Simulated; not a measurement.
# PZn, r2SCAN: a self-consistent calculation at fixed positions

Program: an electronic-structure code (development build), plane waves with its own PAW datasets. The cell is a known structure type with other elements put in, at an estimated volume. It was generated, and needn't be a real material.

## Input

Lengths are in Å, energies in eV and positions fractional. Keys for the starting density, mixing and convergence are left out.

```yaml
crystal:
  lattice:
    - [0.0, 2.436788, 2.436788]
    - [2.436788, 0.0, 2.436788]
    - [2.436788, 2.436788, 0.0]
  atoms:
    - { symbol: P, position: [0.0, 0.0, 0.0] }
    - { symbol: Zn, position: [0.5, 0.5, 0.5] }
kpoints:
  mp_grid: { grid: [6, 6, 6], shift: [0.0, 0.0, 0.0] }
magnetization:
  spin_polarized: false
scf:
  occupations: { method: fermi_dirac }
  lower_state_search: "off"
hamiltonian:
  pseudopotentials: { kind: paw }
  xc: r2scan
basis:
  ecutwfc: 500
```

## Result

- Free energy: -4084.5089 eV per cell, -2042.2545 eV per atom (its zero depends on the PAW datasets)
- Energy extrapolated to zero smearing: -4084.4900 eV per cell
- Valence electrons: 17
- k-points at the start of the run: 16
- Spin: not polarised

Electrons near each atom are the smooth valence density's integral over a sphere (radii in Å: P 1.39, Zn 1.40). The spheres may overlap, only waves up to 11 Å⁻¹ are summed, and the values aren't ionic charges.

| Atom | Electrons |
|---|---|
| P 1 | 4.74 |
| Zn 2 | 11.63 |

Long-wave Fourier components of the smooth valence density, as its integral over the cell times exp(-iG·r), in electrons:

| h k l | d, Å | Re | Im |
|---|---|---|---|
| 0 0 1 | 2.814 | -6.59 | 0.00 |
| 0 1 0 | 2.814 | -6.59 | 0.00 |
| 1 0 0 | 2.814 | -6.59 | 0.00 |
| 1 1 1 | 2.814 | -6.59 | 0.00 |
| 0 1 1 | 2.437 | 8.35 | 0.00 |
| 1 0 1 | 2.437 | 8.35 | 0.00 |
| 1 1 0 | 2.437 | 8.35 | 0.00 |
| 0 1 -1 | 1.723 | 5.54 | 0.00 |
| 1 0 -1 | 1.723 | 5.54 | 0.00 |
| 1 1 2 | 1.723 | 5.54 | 0.00 |
| 1 2 1 | 1.723 | 5.54 | 0.00 |
| 1 -1 0 | 1.723 | 5.54 | 0.00 |
| 2 1 1 | 1.723 | 5.54 | 0.00 |
| 0 1 2 | 1.469 | -4.95 | 0.00 |

This state isn't known to be the ground state.
